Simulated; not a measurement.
# Mg2Na2Sb2, a composed functional: a self-consistent calculation at fixed positions

Program: an electronic-structure code (development build), plane waves with its own PAW datasets. The cell is a known structure type with other elements put in, at an estimated volume. It was generated, and needn't be a real material.

## Input

Lengths are in Å, energies in eV and positions fractional. Keys for the starting density, mixing and convergence are left out.

```yaml
crystal:
  lattice:
    - [4.533775, 0.0, 0.0]
    - [0.0, 4.533775, 0.0]
    - [0.0, 0.0, 7.727768]
  atoms:
    - { symbol: Mg, position: [0.0, 0.0, 0.0] }
    - { symbol: Mg, position: [0.5, 0.5, 0.0] }
    - { symbol: Na, position: [0.5, 0.0, 0.6456] }
    - { symbol: Na, position: [0.0, 0.5, 0.3544] }
    - { symbol: Sb, position: [0.5, 0.0, 0.2001] }
    - { symbol: Sb, position: [0.0, 0.5, 0.7999] }
kpoints:
  mp_grid: { grid: [2, 2, 1], shift: [0, 0, 0] }
magnetization:
  spin_polarized: false
scf:
  occupations: { method: fermi_dirac }
hamiltonian:
  pseudopotentials: { kind: paw }
  xc:
    exchange: pbe
    correlation: pbe
    exx: { coeff: 0.38, omega: 0.253 }
basis:
  ecutwfc: 420
```

## Result

The hybrid ran on the mesh above. Its free energy and density were then corrected to a 4×4×3 mesh, by adding the change that a PBE run showed between the two meshes.

- Free energy: -19807.2066 eV per cell, -3301.2011 eV per atom (its zero depends on the PAW datasets)
- Valence electrons: 68
- k-points at the start of the run: 3
- Spin: not polarised

Electrons near each atom are the smooth valence density's integral over a sphere (radii in Å: Mg 1.40, Na 1.40, Sb 1.40). The spheres may overlap, only waves up to 11 Å⁻¹ are summed, and the values aren't ionic charges.

| Atom | Electrons |
|---|---|
| Mg 1 | 9.10 |
| Mg 2 | 9.10 |
| Na 3 | 8.17 |
| Na 4 | 8.17 |
| Sb 5 | 13.33 |
| Sb 6 | 13.33 |

Long-wave Fourier components of the smooth valence density, as its integral over the cell times exp(-iG·r), in electrons:

| h k l | d, Å | Re | Im |
|---|---|---|---|
| 0 0 1 | 7.728 | 16.8 | 0.00 |
| 0 1 1 | 3.910 | 0.00 | -9.16 |
| 0 1 -1 | 3.910 | 0.00 | 9.16 |
| 1 0 1 | 3.910 | 0.00 | 9.16 |
| 1 0 -1 | 3.910 | 0.00 | -9.16 |
| 0 0 2 | 3.864 | -5.54 | 0.00 |
| 1 1 0 | 3.206 | -17.9 | 0.00 |
| 1 -1 0 | 3.206 | -17.9 | 0.00 |
| 1 1 1 | 2.961 | 16.7 | 0.00 |
| 1 1 -1 | 2.961 | 16.7 | 0.00 |
| 1 -1 1 | 2.961 | 16.7 | 0.00 |
| 1 -1 -1 | 2.961 | 16.7 | 0.00 |
| 0 1 2 | 2.941 | 0.00 | -23.1 |
| 0 1 -2 | 2.941 | 0.00 | 23.1 |

This state isn't known to be the ground state.
